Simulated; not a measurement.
# Co4Ho12, PBE: a self-consistent calculation at fixed positions

Program: an electronic-structure code (development build), plane waves with its own PAW datasets. The cell matches entry 1524134 of the Crystallography Open Database, at 1.022 times its volume per atom.

## Input

Lengths are in Å, energies in eV and positions fractional. Keys for the starting density, mixing and convergence are left out.

```yaml
crystal:
  lattice:
    - [6.97013, 0.0, 0.0]
    - [0.0, 9.36032, 0.0]
    - [0.0, 0.0, 6.258008]
  atoms:
    - { symbol: Co, position: [0.391, 0.25, 0.936] }
    - { symbol: Co, position: [0.109, 0.75, 0.436] }
    - { symbol: Co, position: [0.891, 0.25, 0.564] }
    - { symbol: Co, position: [0.609, 0.75, 0.064] }
    - { symbol: Ho, position: [0.18, 0.064, 0.68] }
    - { symbol: Ho, position: [0.32, 0.936, 0.18] }
    - { symbol: Ho, position: [0.68, 0.436, 0.82] }
    - { symbol: Ho, position: [0.82, 0.564, 0.32] }
    - { symbol: Ho, position: [0.82, 0.936, 0.32] }
    - { symbol: Ho, position: [0.68, 0.064, 0.82] }
    - { symbol: Ho, position: [0.32, 0.564, 0.18] }
    - { symbol: Ho, position: [0.18, 0.436, 0.68] }
    - { symbol: Ho, position: [0.033, 0.25, 0.135] }
    - { symbol: Ho, position: [0.467, 0.75, 0.635] }
    - { symbol: Ho, position: [0.533, 0.25, 0.365] }
    - { symbol: Ho, position: [0.967, 0.75, 0.865] }
kpoints:
  mp_grid: { grid: [3, 2, 3], shift: [0.0, 0.5, 0.5] }
magnetization:
  spin_polarized: false
scf:
  occupations: { method: fermi_dirac }
  lower_state_search: "off"
hamiltonian:
  pseudopotentials: { kind: paw }
  xc: pbe
basis:
  ecutwfc: 420
```

## Result

- Free energy: -156310.0989 eV per cell, -9769.3812 eV per atom (its zero depends on the PAW datasets)
- Energy extrapolated to zero smearing: -156306.0570 eV per cell
- Valence electrons: 320
- k-points at the start of the run: 4
- Spin: not polarised

Electrons near each atom are the smooth valence density's integral over a sphere (radii in Å: Co 1.39, Ho 1.40). The spheres may overlap, only waves up to 11 Å⁻¹ are summed, and the values aren't ionic charges.

| Atom | Electrons |
|---|---|
| Co 1 | 16.59 |
| Co 2 | 16.59 |
| Co 3 | 16.59 |
| Co 4 | 16.59 |
| Ho 5 | 19.00 |
| Ho 6 | 19.00 |
| Ho 7 | 19.00 |
| Ho 8 | 19.00 |
| Ho 9 | 19.00 |
| Ho 10 | 19.00 |
| Ho 11 | 19.00 |
| Ho 12 | 19.00 |
| Ho 13 | 18.97 |
| Ho 14 | 18.97 |
| Ho 15 | 18.97 |
| Ho 16 | 18.97 |

Long-wave Fourier components of the smooth valence density, as its integral over the cell times exp(-iG·r), in electrons:

| h k l | d, Å | Re | Im |
|---|---|---|---|
| 0 1 1 | 5.202 | 21.2 | 0.00 |
| 0 1 -1 | 5.202 | -21.2 | 0.00 |
| 0 2 0 | 4.680 | -33.6 | 0.00 |
| 1 0 1 | 4.657 | -23.3 | 0.00 |
| 1 0 -1 | 4.657 | -23.3 | 0.00 |
| 1 1 1 | 4.169 | -23.0 | 0.00 |
| 1 1 -1 | 4.169 | -23.0 | 0.00 |
| 1 -1 1 | 4.169 | 23.0 | 0.00 |
| 1 -1 -1 | 4.169 | 23.0 | 0.00 |
| 2 0 0 | 3.485 | -10.5 | 0.00 |
| 1 2 1 | 3.301 | -14.0 | 0.00 |
| 1 2 -1 | 3.301 | -14.0 | 0.00 |
| 1 -2 1 | 3.301 | -14.0 | 0.00 |
| 1 -2 -1 | 3.301 | -14.0 | 0.00 |

This state isn't known to be the ground state.
